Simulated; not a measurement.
# Ru8Nd4, PBE: a self-consistent calculation at fixed positions

Program: an electronic-structure code (development build), plane waves with its own PAW datasets. The cell matches entry 1539330 of the Crystallography Open Database, at 1.048 times its volume per atom.

## Input

Lengths are in Å, energies in eV and positions fractional. Keys for the starting density, mixing and convergence are left out.

```yaml
crystal:
  lattice:
    - [3.87849477, 3.87849477, 7.75698954]
    - [-3.87849477, 3.87849477, 0.0]
    - [3.87849477, 3.87849477, 0.0]
  atoms:
    - { symbol: Ru, position: [0.125, 0.5, 0.625], spin: 2.0 }
    - { symbol: Ru, position: [0.625, 0.0, 0.625], spin: 2.0 }
    - { symbol: Ru, position: [0.375, 0.75, 0.625], spin: 2.0 }
    - { symbol: Ru, position: [0.875, 0.25, 0.625], spin: 2.0 }
    - { symbol: Ru, position: [0.125, 0.5, 0.125], spin: 2.0 }
    - { symbol: Ru, position: [0.625, 0.0, 0.125], spin: 2.0 }
    - { symbol: Ru, position: [0.375, 0.25, 0.625], spin: 2.0 }
    - { symbol: Ru, position: [0.875, 0.75, 0.625], spin: 2.0 }
    - { symbol: Nd, position: [0.0, 0.0, 0.0], spin: 3.0 }
    - { symbol: Nd, position: [0.5, 0.5, 0.0], spin: 3.0 }
    - { symbol: Nd, position: [0.25, 0.0, 0.25], spin: 3.0 }
    - { symbol: Nd, position: [0.75, 0.5, 0.25], spin: 3.0 }
kpoints:
  mp_grid: { grid: [3, 4, 4], shift: [0.5, 0.5, 0.5] }
magnetization:
  spin_polarized: true
scf:
  occupations: { method: fermi_dirac, width: 0.0362 }
hamiltonian:
  pseudopotentials: { kind: paw }
  xc: pbe
basis:
  ecutwfc: 420
```

## Result

- Free energy: -76354.6565 eV per cell, -6362.8880 eV per atom (its zero depends on the PAW datasets)
- Energy extrapolated to zero smearing: -76354.6200 eV per cell
- Valence electrons: 184
- k-points at the start of the run: 24 (the crystal's symmetry wasn't imposed)
- Spin: collinear
- Total spin moment of the cell: about 10.1 μB

Electrons near each atom are the smooth valence density's integral over a sphere (radii in Å: Ru 1.40, Nd 1.40). The spheres may overlap, only waves up to 11 Å⁻¹ are summed, and the values aren't ionic charges. The spin moments are the program's own, from other spheres that don't overlap.

| Atom | Electrons | Spin moment, μB |
|---|---|---|
| Ru 1 | 15.09 | -0.36 |
| Ru 2 | 15.09 | -0.36 |
| Ru 3 | 15.08 | -0.40 |
| Ru 4 | 15.08 | -0.40 |
| Ru 5 | 15.09 | -0.36 |
| Ru 6 | 15.09 | -0.36 |
| Ru 7 | 15.08 | -0.40 |
| Ru 8 | 15.08 | -0.40 |
| Nd 9 | 11.62 | 3.15 |
| Nd 10 | 11.62 | 3.15 |
| Nd 11 | 11.62 | 3.15 |
| Nd 12 | 11.62 | 3.15 |

Long-wave Fourier components of the smooth valence density, as its integral over the cell times exp(-iG·r), in electrons:

| h k l | d, Å | Re | Im |
|---|---|---|---|
| 0 0 1 | 4.479 | -16.4 | 16.4 |
| 2 0 1 | 4.479 | -16.4 | -16.4 |
| 1 1 0 | 4.479 | -16.4 | 16.4 |
| 1 -1 0 | 4.479 | -16.4 | 16.4 |
| 0 2 0 | 2.743 | 22.9 | 0.00 |
| 1 1 -1 | 2.743 | 22.9 | 0.00 |
| 1 -1 -1 | 2.743 | 22.9 | 0.00 |
| 2 0 2 | 2.743 | 22.9 | 0.00 |
| 3 1 1 | 2.743 | 22.9 | 0.00 |
| 3 -1 1 | 2.743 | 22.9 | 0.00 |
| 1 -1 2 | 2.339 | 29.6 | 29.6 |
| 3 -1 2 | 2.339 | 29.6 | -29.6 |
| 0 2 1 | 2.339 | 29.6 | -29.6 |
| 0 2 -1 | 2.339 | 29.6 | 29.6 |

This state isn't known to be the ground state. An open f shell has many self-consistent states, and a run often ends in a higher one.
